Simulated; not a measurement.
# NiMn3N, a composed functional +U: a self-consistent calculation at fixed positions

Program: an electronic-structure code (development build), plane waves with its own PAW datasets. The cell matches entry 1009044 of the Crystallography Open Database, at 0.961 times its volume per atom.

## Input

Lengths are in Å, energies in eV and positions fractional. Keys for the starting density, mixing and convergence are left out.

```yaml
crystal:
  lattice:
    - [3.83473952, 0.0, 0.0]
    - [0.0, 3.83473952, 0.0]
    - [0.0, 0.0, 3.83473952]
  atoms:
    - { symbol: Ni, position: [0.0, 0.0, 0.0] }
    - { symbol: Mn, position: [0.0, 0.5, 0.5] }
    - { symbol: Mn, position: [0.5, 0.0, 0.5] }
    - { symbol: Mn, position: [0.5, 0.5, 0.0] }
    - { symbol: "N", position: [0.5, 0.5, 0.5] }
kpoints:
  mp_grid: { grid: [5, 5, 5], shift: [0.0, 0.0, 0.0] }
magnetization:
  spin_polarized: false
scf:
  occupations: { method: fermi_dirac }
  lower_state_search: "off"
hamiltonian:
  pseudopotentials: { kind: paw }
  xc: { exchange: slater, correlation: lda }
  hubbard:
    projectors: all-electron-ortho-atomic
    sites:
      - { species: Mn, l: d, u_eff: 3.99 }
      - { species: Ni, l: d, u_eff: 3.29 }
basis:
  ecutwfc: 420
```

## Result

- Free energy: -17655.6324 eV per cell, -3531.1265 eV per atom (its zero depends on the PAW datasets)
- Energy extrapolated to zero smearing: -17655.5257 eV per cell
- Valence electrons: 68
- k-points at the start of the run: 10
- Spin: not polarised

Electrons near each atom are the smooth valence density's integral over a sphere (radii in Å: Ni 1.38, Mn 1.40, N 1.02). The spheres may overlap, only waves up to 11 Å⁻¹ are summed, and the values aren't ionic charges.

| Atom | Electrons |
|---|---|
| Ni 1 | 17.68 |
| Mn 2 | 15.09 |
| Mn 3 | 15.09 |
| Mn 4 | 15.09 |
| N 5 | 5.23 |

Eigenvalues of the Hubbard occupation matrices (for one spin):

- Ni 1 3d: 0.87 0.87 0.87 0.94 0.94
- Mn 2 3d: 0.35 0.53 0.53 0.61 0.92
- Mn 3 3d: 0.35 0.53 0.53 0.61 0.92
- Mn 4 3d: 0.35 0.53 0.53 0.61 0.92

Long-wave Fourier components of the smooth valence density, as its integral over the cell times exp(-iG·r), in electrons:

| h k l | d, Å | Re | Im |
|---|---|---|---|
| 0 0 1 | 3.835 | -0.53 | 0.00 |
| 0 1 0 | 3.835 | -0.53 | 0.00 |
| 1 0 0 | 3.835 | -0.53 | 0.00 |
| 0 1 1 | 2.712 | 6.21 | 0.00 |
| 0 1 -1 | 2.712 | 6.21 | 0.00 |
| 1 0 1 | 2.712 | 6.21 | 0.00 |
| 1 0 -1 | 2.712 | 6.21 | 0.00 |
| 1 1 0 | 2.712 | 6.21 | 0.00 |
| 1 -1 0 | 2.712 | 6.21 | 0.00 |
| 1 1 1 | 2.214 | 33.6 | 0.00 |
| 1 1 -1 | 2.214 | 33.6 | 0.00 |
| 1 -1 1 | 2.214 | 33.6 | 0.00 |
| 1 -1 -1 | 2.214 | 33.6 | 0.00 |
| 0 0 2 | 1.917 | 33.5 | 0.00 |

This state isn't known to be the ground state.
